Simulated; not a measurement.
# O6Sr2PdTe, r2SCAN with spin-orbit coupling: a self-consistent calculation at fixed positions

Program: an electronic-structure code (development build), plane waves with its own PAW datasets. The cell is a known structure type with other elements put in, then strained and with its atoms displaced. It was generated, and needn't be a real material.

## Input

Lengths are in Å, energies in eV and positions fractional. Keys for the starting density, mixing and convergence are left out.

```yaml
crystal:
  lattice:
    - [-0.016606, 5.286644, -0.02673]
    - [5.306461, -0.016606, -0.00985]
    - [2.652605, 2.655855, -4.149912]
  atoms:
    - { symbol: O, position: [0.16123, 0.276152, 0.006148] }
    - { symbol: O, position: [0.272119, 0.806374, 0.011634] }
    - { symbol: O, position: [0.788832, 0.682276, 0.015746] }
    - { symbol: O, position: [0.712297, 0.17998, 0.004758] }
    - { symbol: O, position: [0.291575, 0.297379, 0.457749] }
    - { symbol: O, position: [0.755828, 0.742396, 0.562594] }
    - { symbol: Sr, position: [0.724977, 0.243049, 0.503551] }
    - { symbol: Sr, position: [0.280185, 0.753396, 0.453159] }
    - { symbol: Pd, position: [0.02562, 0.004513, 0.967589] }
    - { symbol: Te, position: [0.534841, 0.543728, 0.972319] }
kpoints:
  mp_grid: { grid: [4, 4, 4], shift: [0.0, 0.0, 0.5] }
magnetization:
  noncollinear: true
  spin_orbit: true
scf:
  occupations: { method: fermi_dirac }
hamiltonian:
  pseudopotentials: { kind: paw_fr }
  xc: r2scan
basis:
  ecutwfc: 500
```

## Result

- Free energy: -24472.1917 eV per cell, -2447.2192 eV per atom (its zero depends on the PAW datasets)
- Energy extrapolated to zero smearing: -24472.1882 eV per cell
- Valence electrons: 90
- k-points at the start of the run: 32
- Spin: spinor wavefunctions, with every site's spin moment under 0.01 μB

Electrons near each atom are the smooth valence density's integral over a sphere (radii in Å: O 0.95, Sr 1.40, Pd 1.40, Te 1.40). The spheres may overlap, only waves up to 11 Å⁻¹ are summed, and the values aren't ionic charges.

| Atom | Electrons |
|---|---|
| O 1 | 5.83 |
| O 2 | 6.02 |
| O 3 | 6.08 |
| O 4 | 5.83 |
| O 5 | 5.78 |
| O 6 | 5.98 |
| Sr 7 | 8.16 |
| Sr 8 | 8.20 |
| Pd 9 | 19.07 |
| Te 10 | 15.97 |

Long-wave Fourier components of the smooth valence density, as its integral over the cell times exp(-iG·r), in electrons:

| h k l | d, Å | Re | Im |
|---|---|---|---|
| 1 0 1 | 4.474 | 2.70 | 2.11 |
| 0 1 1 | 4.473 | 3.97 | 4.00 |
| 0 1 0 | 4.457 | 2.64 | 2.67 |
| 1 0 0 | 4.433 | 1.27 | 0.97 |
| 0 0 1 | 4.131 | 23.6 | 2.40 |
| 1 -1 0 | 3.757 | 20.3 | -0.91 |
| 1 1 1 | 3.733 | 20.0 | -9.86 |
| 1 -1 1 | 2.786 | 17.6 | 4.44 |
| 1 1 2 | 2.784 | 18.3 | 5.17 |
| 1 -1 -1 | 2.773 | 16.7 | -6.07 |
| 1 1 0 | 2.757 | 17.2 | -5.56 |
| 0 2 1 | 2.653 | 21.2 | -4.33 |
| 2 0 1 | 2.643 | 20.7 | -7.15 |
| 1 0 2 | 2.453 | 8.23 | 0.68 |

This state isn't known to be the ground state.
